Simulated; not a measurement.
# P8Bi4, a composed functional: a self-consistent calculation at fixed positions

Program: an electronic-structure code (development build), plane waves with its own PAW datasets. The cell is a known structure type with other elements put in, at an estimated volume. It was generated, and needn't be a real material.

## Input

Lengths are in Å, energies in eV and positions fractional. Keys for the starting density, mixing and convergence are left out.

```yaml
crystal:
  lattice:
    - [6.549857, 0.0, 0.0]
    - [0.0, 5.426605, 0.0]
    - [3.274341, 0.0, 7.838052]
  atoms:
    - { symbol: P, position: [0.8261, 0.1147, 0.5805] }
    - { symbol: P, position: [0.6739, 0.6147, 0.9195] }
    - { symbol: P, position: [0.1739, 0.8853, 0.4195] }
    - { symbol: P, position: [0.3261, 0.3853, 0.0805] }
    - { symbol: Bi, position: [0.7277, 0.4605, 0.4158] }
    - { symbol: Bi, position: [0.7723, 0.9605, 0.0842] }
    - { symbol: Bi, position: [0.2723, 0.5395, 0.5842] }
    - { symbol: Bi, position: [0.2277, 0.0395, 0.9158] }
    - { symbol: P, position: [0.5504, 0.7788, 0.6989] }
    - { symbol: P, position: [0.9496, 0.2788, 0.8011] }
    - { symbol: P, position: [0.4496, 0.2212, 0.3011] }
    - { symbol: P, position: [0.0504, 0.7212, 0.1989] }
kpoints:
  mp_grid: { grid: [3, 4, 3], shift: [0.0, 0.5, 0.5] }
magnetization:
  spin_polarized: false
scf:
  occupations: { method: fermi_dirac }
  lower_state_search: "off"
hamiltonian:
  pseudopotentials: { kind: paw }
  xc: { exchange: slater, correlation: lda }
basis:
  ecutwfc: 420
```

## Result

- Free energy: -54143.9595 eV per cell, -4511.9966 eV per atom (its zero depends on the PAW datasets)
- Energy extrapolated to zero smearing: -54143.8604 eV per cell
- Valence electrons: 100
- k-points at the start of the run: 10
- Spin: not polarised

Electrons near each atom are the smooth valence density's integral over a sphere (radii in Å: P 1.39, Bi 1.40). The spheres may overlap, only waves up to 11 Å⁻¹ are summed, and the values aren't ionic charges.

| Atom | Electrons |
|---|---|
| P 1 | 4.38 |
| P 2 | 4.38 |
| P 3 | 4.38 |
| P 4 | 4.38 |
| Bi 5 | 13.02 |
| Bi 6 | 13.02 |
| Bi 7 | 13.02 |
| Bi 8 | 13.02 |
| P 9 | 4.45 |
| P 10 | 4.45 |
| P 11 | 4.45 |
| P 12 | 4.45 |

Long-wave Fourier components of the smooth valence density, as its integral over the cell times exp(-iG·r), in electrons:

| h k l | d, Å | Re | Im |
|---|---|---|---|
| 1 0 1 | 6.043 | 18.2 | 0.00 |
| 0 1 1 | 4.462 | 27.5 | 0.00 |
| 0 1 -1 | 4.462 | 27.5 | 0.00 |
| 1 0 -1 | 4.085 | -8.44 | 0.00 |
| 1 1 0 | 4.038 | 7.48 | 0.00 |
| 1 -1 0 | 4.038 | 7.48 | 0.00 |
| 1 1 1 | 4.038 | -0.87 | 0.00 |
| 1 -1 1 | 4.038 | 0.87 | 0.00 |
| 0 0 2 | 3.919 | 16.6 | 0.00 |
| 1 1 -1 | 3.264 | -19.7 | 0.00 |
| 1 -1 -1 | 3.264 | 19.7 | 0.00 |
| 1 1 2 | 3.263 | 38.5 | 0.00 |
| 1 -1 2 | 3.263 | 38.5 | 0.00 |
| 0 1 2 | 3.177 | 7.52 | 0.00 |

This state isn't known to be the ground state.
